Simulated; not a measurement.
# CuO2Sr2P2, ωPBEh: a self-consistent calculation at fixed positions

Program: an electronic-structure code (development build), plane waves with its own PAW datasets. The cell is a known structure type with other elements put in, at an estimated volume. It was generated, and needn't be a real material.

## Input

Lengths are in Å, energies in eV and positions fractional. Keys for the starting density, mixing and convergence are left out.

```yaml
crystal:
  lattice:
    - [0.0, 3.858152, 0.0]
    - [3.858152, 0.0, 0.0]
    - [1.929076, 1.929076, -7.472301]
  atoms:
    - { symbol: Cu, position: [0.0, 0.0, 0.0] }
    - { symbol: O, position: [0.5, 0.0, 0.0] }
    - { symbol: O, position: [0.0, 0.5, 0.0] }
    - { symbol: Sr, position: [0.3957, 0.3957, 0.2086] }
    - { symbol: Sr, position: [0.6043, 0.6043, 0.7914] }
    - { symbol: P, position: [0.1826, 0.1826, 0.6348] }
    - { symbol: P, position: [0.8174, 0.8174, 0.3652] }
kpoints:
  mp_grid: { grid: [3, 3, 2], shift: [0, 0, 0] }
magnetization:
  spin_polarized: false
scf:
  occupations: { method: fermi_dirac }
hamiltonian:
  pseudopotentials: { kind: paw }
  xc: wpbeh
basis:
  ecutwfc: 420
```

## Result

The hybrid ran on the mesh above. Its free energy and density were then corrected to a 5×5×3 mesh, by adding the change that a PBE run showed between the two meshes.

- Free energy: -16364.3168 eV per cell, -2337.7595 eV per atom (its zero depends on the PAW datasets)
- Valence electrons: 61
- k-points at the start of the run: 8
- Spin: not polarised

Electrons near each atom are the smooth valence density's integral over a sphere (radii in Å: Cu 1.40, O 0.95, Sr 1.40, P 1.39). The spheres may overlap, only waves up to 11 Å⁻¹ are summed, and the values aren't ionic charges.

| Atom | Electrons |
|---|---|
| Cu 1 | 19.39 |
| O 2 | 5.74 |
| O 3 | 5.74 |
| Sr 4 | 8.26 |
| Sr 5 | 8.26 |
| P 6 | 4.17 |
| P 7 | 4.17 |

Long-wave Fourier components of the smooth valence density, as its integral over the cell times exp(-iG·r), in electrons:

| h k l | d, Å | Re | Im |
|---|---|---|---|
| 0 0 1 | 7.472 | 28.3 | 0.00 |
| 0 0 2 | 3.736 | 15.1 | 0.00 |
| 0 1 0 | 3.736 | 8.54 | 0.00 |
| 0 1 1 | 3.736 | 8.54 | 0.00 |
| 1 0 0 | 3.736 | 8.54 | 0.00 |
| 1 0 1 | 3.736 | 8.54 | 0.00 |
| 0 1 2 | 3.050 | 14.8 | 0.00 |
| 0 1 -1 | 3.050 | 14.8 | 0.00 |
| 1 0 2 | 3.050 | 14.8 | 0.00 |
| 1 0 -1 | 3.050 | 14.8 | 0.00 |
| 1 1 1 | 2.728 | 16.2 | 0.00 |
| 1 -1 0 | 2.728 | 16.2 | 0.00 |
| 1 1 0 | 2.563 | 5.95 | 0.00 |
| 1 1 2 | 2.563 | 5.94 | 0.00 |

This state isn't known to be the ground state.
